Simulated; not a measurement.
# C3Mo2Lu2, r2SCAN: a self-consistent calculation at fixed positions

Program: an electronic-structure code (development build), plane waves with its own PAW datasets. The cell is a known structure type with other elements put in, then strained and with its atoms displaced. It was generated, and needn't be a real material.

## Input

Lengths are in Å, energies in eV and positions fractional. Keys for the starting density, mixing and convergence are left out.

```yaml
crystal:
  lattice:
    - [0.012969, 3.343137, -0.017554]
    - [5.814867, -1.648882, 0.010929]
    - [2.087181, 0.035969, -5.264517]
  atoms:
    - { symbol: C, position: [0.768678, 0.52785, 0.71957] }
    - { symbol: C, position: [0.272845, 0.483218, 0.277469] }
    - { symbol: C, position: [0.964248, 0.964037, 0.006693] }
    - { symbol: Mo, position: [0.070387, 0.321195, 0.71649] }
    - { symbol: Mo, position: [0.786592, 0.710883, 0.321472] }
    - { symbol: Lu, position: [0.421974, 0.768488, 0.806959] }
    - { symbol: Lu, position: [0.583688, 0.212849, 0.18732] }
kpoints:
  mp_grid: { grid: [6, 4, 4], shift: [0.5, 0.5, 0.5] }
magnetization:
  spin_polarized: false
scf:
  occupations: { method: cold, width: 0.1037 }
  lower_state_search: "off"
hamiltonian:
  pseudopotentials: { kind: paw }
  xc: r2scan
basis:
  ecutwfc: 500
```

## Result

- Free energy: -40178.3959 eV per cell, -5739.7708 eV per atom (its zero depends on the PAW datasets)
- Energy extrapolated to zero smearing: -40178.3951 eV per cell
- Valence electrons: 90
- k-points at the start of the run: 48
- Spin: not polarised

Electrons near each atom are the smooth valence density's integral over a sphere (radii in Å: C 1.06, Mo 1.40, Lu 1.40). The spheres may overlap, only waves up to 11 Å⁻¹ are summed, and the values aren't ionic charges.

| Atom | Electrons |
|---|---|
| C 1 | 4.22 |
| C 2 | 3.82 |
| C 3 | 4.01 |
| Mo 4 | 13.16 |
| Mo 5 | 13.24 |
| Lu 6 | 23.10 |
| Lu 7 | 22.98 |

Long-wave Fourier components of the smooth valence density, as its integral over the cell times exp(-iG·r), in electrons:

| h k l | d, Å | Re | Im |
|---|---|---|---|
| 0 1 0 | 5.412 | -3.60 | 2.26 |
| 0 0 1 | 5.265 | 10.8 | 1.01 |
| 0 1 1 | 4.747 | -11.2 | -6.89 |
| 0 1 -1 | 3.227 | 26.3 | 1.87 |
| 1 0 0 | 3.197 | -19.4 | 5.71 |
| 1 -1 0 | 3.191 | -11.8 | 6.22 |
| 1 0 1 | 2.889 | 9.65 | 3.52 |
| 0 2 1 | 2.876 | -24.4 | -0.42 |
| 1 -1 -1 | 2.857 | 21.4 | 4.90 |
| 0 1 2 | 2.809 | -23.7 | -0.80 |
| 0 2 0 | 2.706 | -34.4 | -0.72 |
| 0 0 2 | 2.632 | -35.1 | 1.35 |
| 1 -1 1 | 2.617 | -35.8 | -4.15 |
| 1 0 -1 | 2.599 | -28.7 | -5.86 |

This state isn't known to be the ground state.
